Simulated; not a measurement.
# Pt2Al2Sm, BLYP: a self-consistent calculation at fixed positions

Program: an electronic-structure code (development build), plane waves with its own PAW datasets. The cell is a known structure type with other elements put in, at an estimated volume. It was generated, and needn't be a real material.

## Input

Lengths are in Å, energies in eV and positions fractional. Keys for the starting density, mixing and convergence are left out.

```yaml
crystal:
  lattice:
    - [4.230155, 0.0, 0.0]
    - [-2.115078, 3.663425, 0.0]
    - [0.0, 0.0, 6.636151]
  atoms:
    - { symbol: Pt, position: [0.3333, 0.6667, 0.2599] }
    - { symbol: Pt, position: [0.6667, 0.3333, 0.7401] }
    - { symbol: Al, position: [0.3333, 0.6667, 0.6444] }
    - { symbol: Al, position: [0.6667, 0.3333, 0.3556] }
    - { symbol: Sm, position: [0.0, 0.0, 0.0] }
kpoints:
  mp_grid: { grid: [5, 5, 3], shift: [0.0, 0.0, 0.5] }
magnetization:
  spin_polarized: false
scf:
  occupations: { method: fermi_dirac }
  lower_state_search: "off"
hamiltonian:
  pseudopotentials: { kind: paw }
  xc: blyp
basis:
  ecutwfc: 420
```

## Result

- Free energy: -34445.8128 eV per cell, -6889.1626 eV per atom (its zero depends on the PAW datasets)
- Energy extrapolated to zero smearing: -34445.5615 eV per cell
- Valence electrons: 58
- k-points at the start of the run: 24
- Spin: not polarised

Electrons near each atom are the smooth valence density's integral over a sphere (radii in Å: Pt 1.40, Al 1.40, Sm 1.40). The spheres may overlap, only waves up to 11 Å⁻¹ are summed, and the values aren't ionic charges.

| Atom | Electrons |
|---|---|
| Pt 1 | 17.21 |
| Pt 2 | 17.21 |
| Al 3 | 2.31 |
| Al 4 | 2.31 |
| Sm 5 | 13.77 |

Long-wave Fourier components of the smooth valence density, as its integral over the cell times exp(-iG·r), in electrons:

| h k l | d, Å | Re | Im |
|---|---|---|---|
| 0 0 1 | 6.636 | 9.05 | 0.00 |
| 1 0 0 | 3.663 | -3.42 | 0.00 |
| 0 1 0 | 3.663 | -3.42 | 0.00 |
| 1 -1 0 | 3.663 | -3.44 | 0.00 |
| 0 0 2 | 3.318 | -14.5 | 0.00 |
| 1 0 1 | 3.207 | -8.75 | 0.00 |
| 1 0 -1 | 3.207 | 29.4 | 0.00 |
| 0 1 1 | 3.207 | 29.4 | 0.00 |
| 0 1 -1 | 3.207 | -8.75 | 0.00 |
| 1 -1 1 | 3.207 | 29.4 | 0.00 |
| 1 -1 -1 | 3.207 | -8.74 | 0.00 |
| 0 1 2 | 2.459 | 14.0 | 0.00 |
| 0 1 -2 | 2.459 | 17.4 | 0.00 |
| 1 0 2 | 2.459 | 17.4 | 0.00 |

This state isn't known to be the ground state.
